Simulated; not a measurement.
# Cl12Sc4, r2SCAN: a self-consistent calculation at fixed positions

Program: an electronic-structure code (development build), plane waves with its own PAW datasets. The cell is a slab in vacuum. It was generated, and needn't be a real material.

## Input

Lengths are in Å, energies in eV and positions fractional. Keys for the starting density, mixing and convergence are left out.

```yaml
crystal:
  lattice:
    - [6.441159, 0.0, 0.0]
    - [3.278709, -5.545517, 0.0]
    - [0.0, 0.0, 26.49121248]
  atoms:
    - { symbol: Cl, position: [0.22611, 0.773924, 0.44882322] }
    - { symbol: Cl, position: [0.945384, 0.384185, 0.6720123] }
    - { symbol: Cl, position: [0.886316, 0.434252, 0.44627196] }
    - { symbol: Cl, position: [0.605777, 0.055858, 0.67250693] }
    - { symbol: Cl, position: [0.577903, 0.10039, 0.44739383] }
    - { symbol: Cl, position: [0.311159, 0.667152, 0.67913888] }
    - { symbol: Cl, position: [0.505167, 0.819962, 0.32086112] }
    - { symbol: Cl, position: [0.251701, 0.430435, 0.55740848] }
    - { symbol: Cl, position: [0.861958, 0.147967, 0.3283058] }
    - { symbol: Cl, position: [0.599236, 0.727147, 0.55647454] }
    - { symbol: Cl, position: [0.154366, 0.506159, 0.32826349] }
    - { symbol: Cl, position: [0.939391, 0.05335, 0.56546657] }
    - { symbol: Sc, position: [0.166386, 0.139795, 0.38690082] }
    - { symbol: Sc, position: [0.947381, 0.699031, 0.61985317] }
    - { symbol: Sc, position: [0.585958, 0.442272, 0.38722054] }
    - { symbol: Sc, position: [0.291707, 0.053611, 0.61921617] }
kpoints:
  mp_grid: { grid: [3, 3, 1], shift: [0.0, 0.0, 0.0] }
magnetization:
  spin_polarized: false
scf:
  occupations: { method: fermi_dirac }
  lower_state_search: "off"
hamiltonian:
  pseudopotentials: { kind: paw }
  xc: r2scan
efield:
  axis: 3
  dipole_correction: true
basis:
  ecutwfc: 500
```

## Result

- Free energy: -21599.5968 eV per cell, -1349.9748 eV per atom (its zero depends on the PAW datasets)
- Energy extrapolated to zero smearing: -21599.5968 eV per cell
- Valence electrons: 128
- k-points at the start of the run: 5
- Spin: not polarised

Electrons near each atom are the smooth valence density's integral over a sphere (radii in Å: Cl 1.28, Sc 1.40). The spheres may overlap, only waves up to 11 Å⁻¹ are summed, and the values aren't ionic charges.

| Atom | Electrons |
|---|---|
| Cl 1 | 6.16 |
| Cl 2 | 6.24 |
| Cl 3 | 6.24 |
| Cl 4 | 6.22 |
| Cl 5 | 6.15 |
| Cl 6 | 6.16 |
| Cl 7 | 6.15 |
| Cl 8 | 6.19 |
| Cl 9 | 6.24 |
| Cl 10 | 6.17 |
| Cl 11 | 6.14 |
| Cl 12 | 6.19 |
| Sc 13 | 9.25 |
| Sc 14 | 9.30 |
| Sc 15 | 9.25 |
| Sc 16 | 9.21 |

Long-wave Fourier components of the smooth valence density, as its integral over the cell times exp(-iG·r), in electrons:

| h k l | d, Å | Re | Im |
|---|---|---|---|
| 0 0 1 | 26.491 | -90.5 | 1.57 |
| 0 0 2 | 13.246 | 11.9 | -1.55 |
| 0 0 3 | 8.830 | 42.3 | -0.25 |
| 0 0 4 | 6.623 | -42.0 | 2.54 |
| 1 1 0 | 5.595 | -3.17 | -9.45 |
| 0 1 0 | 5.545 | 0.88 | -2.86 |
| 1 0 0 | 5.545 | 3.50 | -8.30 |
| 1 1 1 | 5.474 | -5.57 | -3.07 |
| 1 1 -1 | 5.474 | 9.53 | 16.8 |
| 0 1 1 | 5.428 | -9.88 | 6.09 |
| 0 1 -1 | 5.428 | 8.08 | -1.15 |
| 1 0 1 | 5.427 | -0.93 | 10.2 |
| 1 0 -1 | 5.427 | -4.73 | 1.39 |
| 0 0 5 | 5.298 | 13.0 | -3.80 |

This state isn't known to be the ground state.
